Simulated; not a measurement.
# Ir2As4, r2SCAN0: a self-consistent calculation at fixed positions

Program: an electronic-structure code (development build), plane waves with its own PAW datasets. The cell is a known structure type with other elements put in, then strained and with its atoms displaced. It was generated, and needn't be a real material.

## Input

Lengths are in Å, energies in eV and positions fractional. Keys for the starting density, mixing and convergence are left out.

```yaml
crystal:
  lattice:
    - [5.453011, 0.002462, -0.077152]
    - [0.00278, 5.990821, 0.037519]
    - [-0.041954, 0.018071, 2.866005]
  atoms:
    - { symbol: Ir, position: [0.991185, 0.008142, 0.977687], spin: 1.0 }
    - { symbol: Ir, position: [0.495675, 0.494164, 0.508999], spin: 1.0 }
    - { symbol: As, position: [0.172488, 0.362508, 0.97742] }
    - { symbol: As, position: [0.823799, 0.632854, 0.027985] }
    - { symbol: As, position: [0.679667, 0.14208, 0.520019] }
    - { symbol: As, position: [0.322909, 0.868446, 0.513105] }
kpoints:
  mp_grid: { grid: [2, 2, 4], shift: [0, 0, 0] }
magnetization:
  spin_polarized: true
scf:
  occupations: { method: fermi_dirac }
hamiltonian:
  pseudopotentials: { kind: paw }
  xc: r2scan0
basis:
  ecutwfc: 500
```

## Result

The hybrid ran on the mesh above. Its free energy and density were then corrected to a 4×3×6 mesh, by adding the change that an r2SCAN run showed between the two meshes.

- Free energy: -43346.1841 eV per cell, -7224.3640 eV per atom (its zero depends on the PAW datasets)
- Valence electrons: 94
- k-points at the start of the run: 12
- Spin: collinear
- Total spin moment of the cell: about 0.4 μB

Electrons near each atom are the smooth valence density's integral over a sphere (radii in Å: Ir 1.40, As 1.40). The spheres may overlap, only waves up to 11 Å⁻¹ are summed, and the values aren't ionic charges. The spin moments are the program's own, from other spheres that don't overlap.

| Atom | Electrons | Spin moment, μB |
|---|---|---|
| Ir 1 | 16.65 | 0.22 |
| Ir 2 | 16.59 | 0.08 |
| As 3 | 14.58 | 0.00 |
| As 4 | 14.45 | 0.00 |
| As 5 | 14.67 | 0.01 |
| As 6 | 14.41 | 0.01 |

Long-wave Fourier components of the smooth valence density, as the integral over the cell of the density times exp(-iG·r), in electrons:

| h k l | d, Å | Re | Im |
|---|---|---|---|
| 0 1 0 | 5.990 | -0.23 | -2.12 |
| 1 0 0 | 5.451 | 0.58 | 0.64 |
| 1 1 0 | 4.034 | 11.6 | -0.12 |
| 1 -1 0 | 4.029 | 10.9 | 0.63 |
| 0 2 0 | 2.995 | 14.4 | -0.17 |
| 0 0 1 | 2.865 | -0.24 | 3.60 |
| 2 0 0 | 2.726 | -4.53 | 1.44 |
| 1 2 0 | 2.626 | 32.4 | -1.99 |
| 1 -2 0 | 2.624 | -32.2 | 1.24 |
| 0 1 1 | 2.597 | -4.07 | 2.19 |
| 0 1 -1 | 2.572 | -9.20 | -2.12 |
| 1 0 -1 | 2.567 | 30.5 | 0.93 |
| 1 0 1 | 2.506 | 33.8 | 0.49 |
| 2 1 0 | 2.482 | -21.4 | 0.46 |

This state isn't known to be the ground state. The atoms' spin moments are those before the correction to the finer mesh.
